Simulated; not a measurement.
# F3Mo, a composed functional: a self-consistent calculation at fixed positions

Program: an electronic-structure code (development build), plane waves with its own PAW datasets. The cell matches entry 2311072 of the Crystallography Open Database, at 0.979 times its volume per atom.

## Input

Lengths are in Å, energies in eV and positions fractional. Keys for the starting density, mixing and convergence are left out.

```yaml
crystal:
  lattice:
    - [3.870835, 0.0, 0.0]
    - [0.0, 3.870835, 0.0]
    - [0.0, 0.0, 3.870835]
  atoms:
    - { symbol: F, position: [0.5, 0.0, 0.0] }
    - { symbol: F, position: [0.0, 0.5, 0.0] }
    - { symbol: F, position: [0.0, 0.0, 0.5] }
    - { symbol: Mo, position: [0.0, 0.0, 0.0], spin: 2.0 }
kpoints:
  mp_grid: { grid: [3, 3, 3], shift: [0, 0, 0] }
magnetization:
  spin_polarized: true
scf:
  occupations: { method: methfessel_paxton, width: 0.0334 }
hamiltonian:
  pseudopotentials: { kind: paw }
  xc:
    exchange: pbe
    correlation: pbe
    exx: { coeff: 0.319, omega: 0.237 }
basis:
  ecutwfc: 420
```

## Result

The hybrid ran on the mesh above. Its free energy and density were then corrected to a 5×5×5 mesh, by adding the change that a PBE run showed between the two meshes.

- Free energy: -7383.7404 eV per cell, -1845.9351 eV per atom (its zero depends on the PAW datasets)
- Valence electrons: 35
- k-points at the start of the run: 4
- Spin: collinear
- Total spin moment of the cell: about 2.8 μB

Electrons near each atom are the smooth valence density's integral over a sphere (radii in Å: F 0.96, Mo 1.40). The spheres may overlap, only waves up to 11 Å⁻¹ are summed, and the values aren't ionic charges. The spin moments are the program's own, from other spheres that don't overlap.

| Atom | Electrons | Spin moment, μB |
|---|---|---|
| F 1 | 6.89 | 0.09 |
| F 2 | 6.89 | 0.09 |
| F 3 | 6.89 | 0.09 |
| Mo 4 | 13.48 | 1.58 |

Long-wave Fourier components of the smooth valence density, as the integral over the cell of the density times exp(-iG·r), in electrons:

| h k l | d, Å | Re | Im |
|---|---|---|---|
| 0 0 1 | 3.871 | 15.5 | 0.00 |
| 0 1 0 | 3.871 | 15.5 | 0.00 |
| 1 0 0 | 3.871 | 15.5 | 0.00 |
| 0 1 1 | 2.737 | 1.73 | 0.00 |
| 0 1 -1 | 2.737 | 1.73 | 0.00 |
| 1 0 1 | 2.737 | 1.73 | 0.00 |
| 1 0 -1 | 2.737 | 1.73 | 0.00 |
| 1 1 0 | 2.737 | 1.73 | 0.00 |
| 1 -1 0 | 2.737 | 1.73 | 0.00 |
| 1 1 1 | 2.235 | -8.06 | 0.00 |
| 1 1 -1 | 2.235 | -8.06 | 0.00 |
| 1 -1 1 | 2.235 | -8.06 | 0.00 |
| 1 -1 -1 | 2.235 | -8.06 | 0.00 |
| 0 0 2 | 1.935 | 15.8 | 0.00 |

This state isn't known to be the ground state. The atoms' spin moments are those before the correction to the finer mesh.
